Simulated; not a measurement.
# Pa4, a composed functional: a self-consistent calculation at fixed positions

Program: an electronic-structure code (development build), plane waves with its own PAW datasets. The cell is a known structure type with other elements put in, at an estimated volume. It was generated, and needn't be a real material.

## Input

Lengths are in Å, energies in eV and positions fractional. Keys for the starting density, mixing and convergence are left out.

```yaml
crystal:
  lattice:
    - [1.676916, 2.904501, 0.0]
    - [-1.676916, 2.904501, 0.0]
    - [0.0, 0.0, 10.860852]
  atoms:
    - { symbol: Pa, position: [0.0, 0.0, 0.0] }
    - { symbol: Pa, position: [0.0, 0.0, 0.5] }
    - { symbol: Pa, position: [0.33333, 0.33334, 0.75] }
    - { symbol: Pa, position: [0.66666, 0.66667, 0.25] }
kpoints:
  mp_grid: { grid: [6, 6, 2], shift: [0.0, 0.0, 0.0] }
magnetization:
  spin_polarized: false
scf:
  occupations: { method: fermi_dirac }
  lower_state_search: "off"
hamiltonian:
  pseudopotentials: { kind: paw }
  xc: { exchange: { rpbe: 0.38, b88: 0.62 }, correlation: vwn5 }
basis:
  ecutwfc: 420
```

## Result

- Free energy: -55179.9885 eV per cell, -13794.9971 eV per atom (its zero depends on the PAW datasets)
- Energy extrapolated to zero smearing: -55179.8159 eV per cell
- Valence electrons: 52
- k-points at the start of the run: 14
- Spin: not polarised

Electrons near each atom are the smooth valence density's integral over a sphere (radii in Å: Pa 1.40). The spheres may overlap, only waves up to 11 Å⁻¹ are summed, and the values aren't ionic charges.

| Atom | Electrons |
|---|---|
| Pa 1 | 9.98 |
| Pa 2 | 9.98 |
| Pa 3 | 9.98 |
| Pa 4 | 9.98 |

Long-wave Fourier components of the smooth valence density, as its integral over the cell times exp(-iG·r), in electrons:

| h k l | d, Å | Re | Im |
|---|---|---|---|
| 0 1 0 | 2.905 | 4.47 | 0.00 |
| 1 1 0 | 2.905 | 4.47 | 0.00 |
| 1 0 0 | 2.905 | 4.47 | 0.00 |
| 0 1 1 | 2.806 | 7.19 | 0.00 |
| 0 1 -1 | 2.806 | -7.19 | 0.00 |
| 1 1 1 | 2.806 | -7.19 | 0.00 |
| 1 1 -1 | 2.806 | 7.19 | 0.00 |
| 1 0 1 | 2.806 | 7.19 | 0.00 |
| 1 0 -1 | 2.806 | -7.19 | 0.00 |
| 0 0 4 | 2.715 | 15.4 | 0.00 |
| 1 1 2 | 2.561 | 10.1 | 0.00 |
| 1 1 -2 | 2.561 | 10.1 | 0.00 |
| 0 1 2 | 2.561 | 10.1 | 0.00 |
| 0 1 -2 | 2.561 | 10.1 | 0.00 |

This state isn't known to be the ground state.
